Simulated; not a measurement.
# Zn6Cl5C3, a composed functional: a self-consistent calculation at fixed positions

Program: an electronic-structure code (development build), plane waves with its own PAW datasets. The cell is a known structure type with other elements put in, then strained and with its atoms displaced. It was generated, and needn't be a real material.

## Input

Lengths are in Å, energies in eV and positions fractional. Keys for the starting density, mixing and convergence are left out.

```yaml
crystal:
  lattice:
    - [-0.00454, 3.374285, 0.000135]
    - [7.621943, -1.69739, -0.009091]
    - [-0.359379, 1.68727, -9.186039]
  atoms:
    - { symbol: Zn, position: [0.664017, 0.821805, 0.449461] }
    - { symbol: Zn, position: [0.304622, 0.179646, 0.549778] }
    - { symbol: Cl, position: [0.600673, 0.378706, 0.122745] }
    - { symbol: Cl, position: [0.393525, 0.621103, 0.867989] }
    - { symbol: Cl, position: [0.245071, 0.746227, 0.23503] }
    - { symbol: Cl, position: [0.749176, 0.244864, 0.753725] }
    - { symbol: Zn, position: [0.046899, 0.426751, 0.333963] }
    - { symbol: Zn, position: [0.964767, 0.577814, 0.666155] }
    - { symbol: C, position: [0.114108, 0.883126, 0.636621] }
    - { symbol: C, position: [0.869502, 0.124402, 0.366039] }
    - { symbol: C, position: [0.515241, 0.500506, 0.494895] }
    - { symbol: Cl, position: [0.9921, 0.000658, 0.999258] }
    - { symbol: Zn, position: [0.423174, 0.084631, 0.210961] }
    - { symbol: Zn, position: [0.577017, 0.930879, 0.786128] }
kpoints:
  mp_grid: { grid: [6, 3, 2], shift: [0.5, 0.0, 0.5] }
magnetization:
  spin_polarized: false
scf:
  occupations: { method: fermi_dirac }
  lower_state_search: "off"
hamiltonian:
  pseudopotentials: { kind: paw }
  xc: { exchange: r2scan, correlation: pbe }
basis:
  ecutwfc: 500
```

## Result

- Free energy: -26121.0852 eV per cell, -1865.7918 eV per atom (its zero depends on the PAW datasets)
- Energy extrapolated to zero smearing: -26120.9710 eV per cell
- Valence electrons: 119
- k-points at the start of the run: 18
- Spin: not polarised

Electrons near each atom are the smooth valence density's integral over a sphere (radii in Å: Zn 1.40, Cl 1.28, C 1.06). The spheres may overlap, only waves up to 11 Å⁻¹ are summed, and the values aren't ionic charges.

| Atom | Electrons |
|---|---|
| Zn 1 | 10.91 |
| Zn 2 | 10.98 |
| Cl 3 | 6.24 |
| Cl 4 | 6.25 |
| Cl 5 | 6.24 |
| Cl 6 | 6.28 |
| Zn 7 | 11.07 |
| Zn 8 | 11.03 |
| C 9 | 3.40 |
| C 10 | 3.40 |
| C 11 | 3.34 |
| Cl 12 | 6.26 |
| Zn 13 | 11.10 |
| Zn 14 | 11.16 |

Long-wave Fourier components of the smooth valence density, as its integral over the cell times exp(-iG·r), in electrons:

| h k l | d, Å | Re | Im |
|---|---|---|---|
| 0 0 1 | 9.187 | -20.2 | 0.23 |
| 0 1 0 | 7.614 | 8.36 | -0.85 |
| 0 1 -1 | 5.974 | 15.0 | -1.06 |
| 0 1 1 | 5.757 | -4.55 | 0.92 |
| 0 0 2 | 4.593 | -14.4 | -0.74 |
| 0 1 -2 | 4.000 | 9.33 | 0.37 |
| 0 1 2 | 3.869 | -6.42 | -0.26 |
| 0 2 0 | 3.807 | 8.68 | -1.82 |
| 0 2 -1 | 3.565 | 4.10 | -1.33 |
| 0 2 1 | 3.471 | 13.6 | 1.09 |
| 1 -1 1 | 3.249 | -6.05 | -1.55 |
| 1 0 0 | 3.245 | -7.03 | -0.82 |
| 1 -1 0 | 3.240 | -11.7 | 1.04 |
| 1 0 1 | 3.236 | -13.8 | 1.17 |

This state isn't known to be the ground state.
